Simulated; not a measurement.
# Cd3Bi, r2SCAN: a self-consistent calculation at fixed positions

Program: an electronic-structure code (development build), plane waves with its own PAW datasets. The cell is a known structure type with other elements put in, at an estimated volume. It was generated, and needn't be a real material.

## Input

Lengths are in Å, energies in eV and positions fractional. Keys for the starting density, mixing and convergence are left out.

```yaml
crystal:
  lattice:
    - [4.618227, 0.0, 0.0]
    - [0.0, 4.618227, 0.0]
    - [0.0, 0.0, 4.618227]
  atoms:
    - { symbol: Cd, position: [0.0, 0.5, 0.5] }
    - { symbol: Cd, position: [0.5, 0.0, 0.5] }
    - { symbol: Cd, position: [0.5, 0.5, 0.0] }
    - { symbol: Bi, position: [0.0, 0.0, 0.0] }
kpoints:
  mp_grid: { grid: [4, 4, 4], shift: [0.0, 0.0, 0.0] }
magnetization:
  spin_polarized: false
scf:
  occupations: { method: gaussian, width: 0.1386 }
  lower_state_search: "off"
hamiltonian:
  pseudopotentials: { kind: paw }
  xc: r2scan
basis:
  ecutwfc: 500
```

## Result

- Free energy: -37215.1263 eV per cell, -9303.7816 eV per atom (its zero depends on the PAW datasets)
- Energy extrapolated to zero smearing: -37215.1121 eV per cell
- Valence electrons: 75
- k-points at the start of the run: 10
- Spin: not polarised

Electrons near each atom are the smooth valence density's integral over a sphere (radii in Å: Cd 1.40, Bi 1.40). The spheres may overlap, only waves up to 11 Å⁻¹ are summed, and the values aren't ionic charges.

| Atom | Electrons |
|---|---|
| Cd 1 | 18.65 |
| Cd 2 | 18.65 |
| Cd 3 | 18.65 |
| Bi 4 | 12.84 |

Long-wave Fourier components of the smooth valence density, as its integral over the cell times exp(-iG·r), in electrons:

| h k l | d, Å | Re | Im |
|---|---|---|---|
| 0 0 1 | 4.618 | -5.49 | 0.00 |
| 0 1 0 | 4.618 | -5.49 | 0.00 |
| 1 0 0 | 4.618 | -5.49 | 0.00 |
| 0 1 1 | 3.266 | -5.57 | 0.00 |
| 0 1 -1 | 3.266 | -5.57 | 0.00 |
| 1 0 1 | 3.266 | -5.57 | 0.00 |
| 1 0 -1 | 3.266 | -5.57 | 0.00 |
| 1 1 0 | 3.266 | -5.57 | 0.00 |
| 1 -1 0 | 3.266 | -5.57 | 0.00 |
| 1 1 1 | 2.666 | 43.8 | 0.00 |
| 1 1 -1 | 2.666 | 43.8 | 0.00 |
| 1 -1 1 | 2.666 | 43.8 | 0.00 |
| 1 -1 -1 | 2.666 | 43.8 | 0.00 |
| 0 0 2 | 2.309 | 38.0 | 0.00 |

This state isn't known to be the ground state.
